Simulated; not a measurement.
# LuBi2O4Br, r2SCAN: a self-consistent calculation at fixed positions

Program: an electronic-structure code (development build), plane waves with its own PAW datasets. The cell is a slab in vacuum. It was generated, and needn't be a real material.

## Input

Lengths are in Å, energies in eV and positions fractional. Keys for the starting density, mixing and convergence are left out.

```yaml
crystal:
  lattice:
    - [9.27229, 0.0, 0.0]
    - [-0.021193, -3.797839, 0.0]
    - [0.0, 0.0, 19.02830492]
  atoms:
    - { symbol: Lu, position: [0.998347, 0.963968, 0.44772898] }
    - { symbol: Bi, position: [0.699087, 0.44721, 0.53646877] }
    - { symbol: Bi, position: [0.254706, 0.572862, 0.55004154] }
    - { symbol: O, position: [0.842816, 0.985802, 0.54604806] }
    - { symbol: O, position: [0.84852, 0.426646, 0.46094803] }
    - { symbol: O, position: [0.158419, 0.983787, 0.55329705] }
    - { symbol: O, position: [0.159916, 0.444079, 0.44670295] }
    - { symbol: Br, position: [0.502672, 0.995621, 0.45027992] }
kpoints:
  mp_grid: { grid: [2, 5, 1], shift: [0.5, 0.5, 0.0] }
magnetization:
  spin_polarized: false
scf:
  occupations: { method: methfessel_paxton, width: 0.0167 }
  lower_state_search: "off"
hamiltonian:
  pseudopotentials: { kind: paw }
  xc: r2scan
efield:
  axis: 3
  dipole_correction: true
basis:
  ecutwfc: 500
```

## Result

- Free energy: -44633.5714 eV per cell, -5579.1964 eV per atom (its zero depends on the PAW datasets)
- Energy extrapolated to zero smearing: -44633.5714 eV per cell
- Valence electrons: 86
- k-points at the start of the run: 5
- Spin: not polarised

Electrons near each atom are the smooth valence density's integral over a sphere (radii in Å: Lu 1.40, Bi 1.40, O 0.95, Br 1.40). The spheres may overlap, only waves up to 11 Å⁻¹ are summed, and the values aren't ionic charges.

| Atom | Electrons |
|---|---|
| Lu 1 | 22.69 |
| Bi 2 | 12.79 |
| Bi 3 | 13.14 |
| O 4 | 5.61 |
| O 5 | 5.73 |
| O 6 | 5.83 |
| O 7 | 5.61 |
| Br 8 | 6.05 |

Long-wave Fourier components of the smooth valence density, as its integral over the cell times exp(-iG·r), in electrons:

| h k l | d, Å | Re | Im |
|---|---|---|---|
| 0 0 1 | 19.028 | -81.0 | -1.97 |
| 0 0 2 | 9.514 | 67.1 | 3.65 |
| 1 0 0 | 9.272 | 25.4 | -0.47 |
| 1 0 1 | 8.335 | -22.9 | -6.35 |
| 1 0 -1 | 8.335 | -25.0 | 6.27 |
| 1 0 2 | 6.640 | 18.0 | 13.2 |
| 1 0 -2 | 6.640 | 21.5 | -10.4 |
| 0 0 3 | 6.343 | -47.1 | -4.78 |
| 1 0 3 | 5.235 | -11.4 | -19.1 |
| 1 0 -3 | 5.235 | -15.4 | 12.6 |
| 0 0 4 | 4.757 | 24.8 | 5.17 |
| 2 0 0 | 4.636 | -2.68 | -5.22 |
| 2 0 1 | 4.504 | 3.83 | -8.45 |
| 2 0 -1 | 4.504 | 1.63 | 18.1 |

This state isn't known to be the ground state.
